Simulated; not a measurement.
# Li2N2O6, a composed functional: a self-consistent calculation at fixed positions

Program: an electronic-structure code (development build), plane waves with its own PAW datasets. The cell is a known structure type with other elements put in, at an estimated volume, with no exact symmetry. It was generated, and needn't be a real material.

## Input

Lengths are in Å, energies in eV and positions fractional. Keys for the starting density, mixing and convergence are left out.

```yaml
crystal:
  lattice:
    - [1.92899136, -4.41565975, -0.00223396]
    - [0.01780576, 2.65239973, -4.05196386]
    - [5.86538855, 0.02082424, -0.01250873]
  atoms:
    - { symbol: Li, position: [0.041797, 0.049651, 0.986722] }
    - { symbol: Li, position: [0.006505, 0.533159, 0.485635] }
    - { symbol: "N", position: [0.51713, 0.806795, 0.736232] }
    - { symbol: "N", position: [0.561611, 0.319071, 0.239459] }
    - { symbol: O, position: [0.993572, 0.782659, 0.728722] }
    - { symbol: O, position: [0.474694, 0.182872, 0.746642] }
    - { symbol: O, position: [0.977891, 0.276979, 0.774169] }
    - { symbol: O, position: [0.053219, 0.223277, 0.245051] }
    - { symbol: O, position: [0.496595, 0.759682, 0.243387] }
    - { symbol: O, position: [0.98946, 0.74925, 0.282628] }
kpoints:
  mp_grid: { grid: [5, 5, 4], shift: [0.0, 0.0, 0.5] }
magnetization:
  spin_polarized: false
scf:
  occupations: { method: fermi_dirac }
  lower_state_search: "off"
hamiltonian:
  pseudopotentials: { kind: paw }
  xc: { exchange: r2scan, correlation: pbesol }
basis:
  ecutwfc: 500
```

## Result

- Free energy: -4566.9518 eV per cell, -456.6952 eV per atom (its zero depends on the PAW datasets)
- Energy extrapolated to zero smearing: -4566.7932 eV per cell
- Valence electrons: 52
- k-points at the start of the run: 50
- Spin: not polarised

Electrons near each atom are the smooth valence density's integral over a sphere (radii in Å: Li 1.40, N 1.02, O 0.95). The spheres may overlap, only waves up to 11 Å⁻¹ are summed, and the values aren't ionic charges.

| Atom | Electrons |
|---|---|
| Li 1 | 4.95 |
| Li 2 | 5.01 |
| N 3 | 3.94 |
| N 4 | 3.91 |
| O 5 | 5.23 |
| O 6 | 5.26 |
| O 7 | 5.24 |
| O 8 | 5.24 |
| O 9 | 5.22 |
| O 10 | 5.27 |

Long-wave Fourier components of the smooth valence density, as its integral over the cell times exp(-iG·r), in electrons:

| h k l | d, Å | Re | Im |
|---|---|---|---|
| 0 0 1 | 5.199 | -0.79 | -0.04 |
| 1 -1 0 | 4.053 | -0.01 | -0.88 |
| 0 1 0 | 4.051 | 3.01 | 0.39 |
| 1 0 1 | 4.018 | -1.35 | -0.35 |
| 1 0 0 | 3.699 | 6.77 | -0.19 |
| 0 1 1 | 3.693 | 6.37 | 0.36 |
| 1 -1 1 | 3.667 | 5.94 | -1.75 |
| 1 -1 -1 | 2.870 | 1.47 | 6.03 |
| 0 1 -1 | 2.857 | 0.59 | -6.66 |
| 1 0 2 | 2.831 | 1.63 | 2.73 |
| 0 0 2 | 2.600 | -23.4 | 0.77 |
| 1 0 -1 | 2.514 | -0.22 | -0.40 |
| 0 1 2 | 2.502 | -1.67 | -0.85 |
| 1 -1 2 | 2.486 | -0.05 | -0.43 |

This state isn't known to be the ground state.
